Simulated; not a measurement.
# N2CuTa, B3LYP: a self-consistent calculation at fixed positions

Program: an electronic-structure code (development build), plane waves with its own PAW datasets. The cell is a crystal's, with a point defect. It was generated, and needn't be a real material.

## Input

Lengths are in Å, energies in eV and positions fractional. Keys for the starting density, mixing and convergence are left out.

```yaml
crystal:
  lattice:
    - [3.116993, 0.025749, 0.002082]
    - [-1.536197, 2.668497, -0.029207]
    - [-0.011006, -1.84786, 5.767845]
  atoms:
    - { symbol: "N", position: [0.507432, 0.983453, 0.535394] }
    - { symbol: Cu, position: [0.976038, 0.997205, 0.951329], spin: 1.0 }
    - { symbol: Ta, position: [0.106453, 0.248188, 0.373235] }
    - { symbol: "N", position: [0.881725, 0.74511, 0.628147] }
kpoints:
  mp_grid: { grid: [4, 4, 2], shift: [0, 0, 0] }
magnetization:
  spin_polarized: true
scf:
  occupations: { method: methfessel_paxton, width: 0.0598 }
hamiltonian:
  pseudopotentials: { kind: paw }
  xc: b3lyp
basis:
  ecutwfc: 420
```

## Result

The hybrid ran on the mesh above. Its free energy and density were then corrected to a 7×7×3 mesh, by adding the change that a BLYP run showed between the two meshes.

- Free energy: -17341.3195 eV per cell, -4335.3299 eV per atom (its zero depends on the PAW datasets)
- Valence electrons: 42
- k-points at the start of the run: 20
- Spin: collinear, with every site's spin moment under 0.01 μB

Electrons near each atom are the smooth valence density's integral over a sphere (radii in Å: N 1.02, Cu 1.40, Ta 1.40). The spheres may overlap, only waves up to 11 Å⁻¹ are summed, and the values aren't ionic charges.

| Atom | Electrons |
|---|---|
| N 1 | 5.17 |
| Cu 2 | 18.78 |
| Ta 3 | 11.87 |
| N 4 | 4.85 |

Long-wave Fourier components of the smooth valence density, as the integral over the cell of the density times exp(-iG·r), in electrons:

| h k l | d, Å | Re | Im |
|---|---|---|---|
| 0 0 1 | 5.748 | 1.98 | 1.96 |
| 0 0 2 | 2.874 | 14.5 | 9.76 |
| 1 0 0 | 2.677 | 17.3 | 0.73 |
| 0 1 -1 | 2.657 | 16.5 | -2.93 |
| 1 -1 0 | 2.639 | 16.0 | 4.36 |
| 1 0 -1 | 2.596 | 15.7 | 0.92 |
| 1 -1 1 | 2.564 | 15.9 | 2.22 |
| 0 1 0 | 2.545 | 16.2 | -1.96 |
| 0 1 -2 | 2.298 | 5.69 | -5.87 |
| 1 0 1 | 2.287 | 6.84 | 4.48 |
| 1 -1 -1 | 2.261 | 7.99 | -2.29 |
| 1 0 -2 | 2.143 | 4.51 | -7.70 |
| 1 -1 2 | 2.126 | 1.94 | 10.4 |
| 0 1 1 | 2.095 | 4.75 | 5.09 |

This state isn't known to be the ground state.
